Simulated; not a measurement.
# Tl2C2O6, a composed functional: a self-consistent calculation at fixed positions

Program: an electronic-structure code (development build), plane waves with its own PAW datasets. The cell is a known structure type with other elements put in, at an estimated volume. It was generated, and needn't be a real material.

## Input

Lengths are in Å, energies in eV and positions fractional. Keys for the starting density, mixing and convergence are left out.

```yaml
crystal:
  lattice:
    - [2.026504, -4.61652, 0.0]
    - [2.026504, -1.863465, -4.223703]
    - [4.245108, 1.863465, 4.223703]
  atoms:
    - { symbol: Tl, position: [0.0, 0.0, 0.0] }
    - { symbol: Tl, position: [0.5, 0.0, 0.5] }
    - { symbol: C, position: [0.75, 0.5, 0.75] }
    - { symbol: C, position: [0.25, 0.5, 0.25] }
    - { symbol: O, position: [0.25, 0.5, 0.75] }
    - { symbol: O, position: [0.25, 0.0, 0.75] }
    - { symbol: O, position: [0.75, 0.0, 0.75] }
    - { symbol: O, position: [0.75, 0.5, 0.25] }
    - { symbol: O, position: [0.75, 0.0, 0.25] }
    - { symbol: O, position: [0.25, 0.0, 0.25] }
kpoints:
  mp_grid: { grid: [4, 5, 3], shift: [0.0, 0.5, 0.0] }
magnetization:
  spin_polarized: false
scf:
  occupations: { method: fermi_dirac }
  lower_state_search: "off"
hamiltonian:
  pseudopotentials: { kind: paw }
  xc:
    exchange: { pbe: { weight: 1.0, kappa: 0.671, mu: 0.1651 } }
    correlation: lda
basis:
  ecutwfc: 420
```

## Result

- Free energy: -26783.2674 eV per cell, -2678.3267 eV per atom (its zero depends on the PAW datasets)
- Energy extrapolated to zero smearing: -26783.1264 eV per cell
- Valence electrons: 70
- k-points at the start of the run: 31
- Spin: not polarised

Electrons near each atom are the smooth valence density's integral over a sphere (radii in Å: Tl 1.40, C 1.06, O 0.95). The spheres may overlap, only waves up to 11 Å⁻¹ are summed, and the values aren't ionic charges.

| Atom | Electrons |
|---|---|
| Tl 1 | 12.08 |
| Tl 2 | 12.08 |
| C 3 | 2.77 |
| C 4 | 2.77 |
| O 5 | 5.60 |
| O 6 | 5.60 |
| O 7 | 5.60 |
| O 8 | 5.60 |
| O 9 | 5.60 |
| O 10 | 5.60 |

Long-wave Fourier components of the smooth valence density, as its integral over the cell times exp(-iG·r), in electrons:

| h k l | d, Å | Re | Im |
|---|---|---|---|
| 0 1 0 | 3.868 | 21.8 | 0.00 |
| 1 0 1 | 3.868 | 21.8 | 0.00 |
| 1 1 -1 | 3.868 | 21.8 | 0.00 |
| 1 1 1 | 3.014 | 8.63 | 0.00 |
| 0 1 -2 | 3.014 | 8.64 | 0.00 |
| 1 0 -1 | 3.014 | 8.64 | 0.00 |
| 0 0 2 | 2.778 | -16.2 | 0.00 |
| 1 2 -1 | 2.521 | 6.49 | 0.00 |
| 1 -1 1 | 2.521 | 6.49 | 0.00 |
| 2 1 0 | 2.521 | 6.49 | 0.00 |
| 0 2 -2 | 2.112 | -12.9 | 0.00 |
| 2 2 0 | 2.112 | -12.9 | 0.00 |
| 2 0 0 | 2.112 | -12.9 | 0.00 |
| 0 2 0 | 1.934 | 26.4 | 0.00 |

This state isn't known to be the ground state.
